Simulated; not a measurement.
# Co3B2Ce, r2SCAN +U: a self-consistent calculation at fixed positions

Program: an electronic-structure code (development build), plane waves with its own PAW datasets. The cell is strained, with displaced atoms. It was generated, and needn't be a real material.

## Input

Lengths are in Å, energies in eV and positions fractional. Keys for the starting density, mixing and convergence are left out.

```yaml
crystal:
  lattice:
    - [4.99802173, 0.02925054, -0.02126004]
    - [-2.47367918, 4.26686004, -0.00016374]
    - [-0.01276191, -0.00748159, 3.02163361]
  atoms:
    - { symbol: Co, position: [0.50266414, 0.01889104, 0.52012966] }
    - { symbol: Co, position: [0.48046695, 0.49431339, 0.51578173] }
    - { symbol: Co, position: [0.98805603, 0.49259364, 0.48239653] }
    - { symbol: B, position: [0.32433926, 0.68239597, 0.02744347] }
    - { symbol: B, position: [0.65166451, 0.32062976, 0.02470294] }
    - { symbol: Ce, position: [0.01199533, 0.99818522, 0.95697249] }
kpoints:
  mp_grid: { grid: [4, 4, 6], shift: [0.5, 0.0, 0.0] }
magnetization:
  spin_polarized: false
scf:
  occupations: { method: fermi_dirac, width: 0.0676 }
hamiltonian:
  pseudopotentials: { kind: paw }
  xc: r2scan
  hubbard:
    projectors: all-electron-ortho-atomic
    sites:
      - { species: Ce, l: f, u_eff: 3.04 }
      - { species: Co, l: d, u_eff: 2.59 }
basis:
  ecutwfc: 500
```

## Result

- Free energy: -22291.7352 eV per cell, -3715.2892 eV per atom (its zero depends on the PAW datasets)
- Energy extrapolated to zero smearing: -22291.7138 eV per cell
- Valence electrons: 69
- k-points at the start of the run: 48
- Spin: not polarised

Electrons near each atom are the smooth valence density's integral over a sphere (radii in Å: Co 1.39, B 1.15, Ce 1.40). The spheres may overlap, only waves up to 11 Å⁻¹ are summed, and the values aren't ionic charges.

| Atom | Electrons |
|---|---|
| Co 1 | 17.69 |
| Co 2 | 17.47 |
| Co 3 | 17.52 |
| B 4 | 3.02 |
| B 5 | 3.15 |
| Ce 6 | 9.50 |

Eigenvalues of the Hubbard occupation matrices (for one spin):

- Co 1 3d: 0.68 0.75 0.76 0.88 0.88
- Co 2 3d: 0.68 0.74 0.77 0.87 0.89
- Co 3 3d: 0.68 0.74 0.76 0.87 0.89
- Ce 6 4f: 0.03 0.04 0.05 0.07 0.07 0.07 0.11

Long-wave Fourier components of the smooth valence density, as its integral over the cell times exp(-iG·r), in electrons:

| h k l | d, Å | Re | Im |
|---|---|---|---|
| 1 0 0 | 4.338 | -9.42 | -1.18 |
| 1 -1 0 | 4.294 | -9.65 | -1.47 |
| 0 1 0 | 4.281 | -9.17 | -2.85 |
| 0 0 1 | 3.022 | -30.8 | 2.19 |
| 2 -1 0 | 2.499 | -6.37 | -2.77 |
| 1 1 0 | 2.491 | -6.55 | 1.90 |
| 1 0 -1 | 2.491 | 12.9 | 2.93 |
| 1 -1 -1 | 2.477 | 12.9 | -1.79 |
| 0 1 -1 | 2.474 | 13.2 | -0.20 |
| 1 0 1 | 2.468 | 13.2 | -2.79 |
| 1 -2 0 | 2.466 | -6.39 | -3.38 |
| 1 -1 1 | 2.466 | 13.0 | 2.06 |
| 0 1 1 | 2.463 | 13.5 | 4.78 |
| 2 0 0 | 2.169 | 31.6 | 3.29 |

This state isn't known to be the ground state.
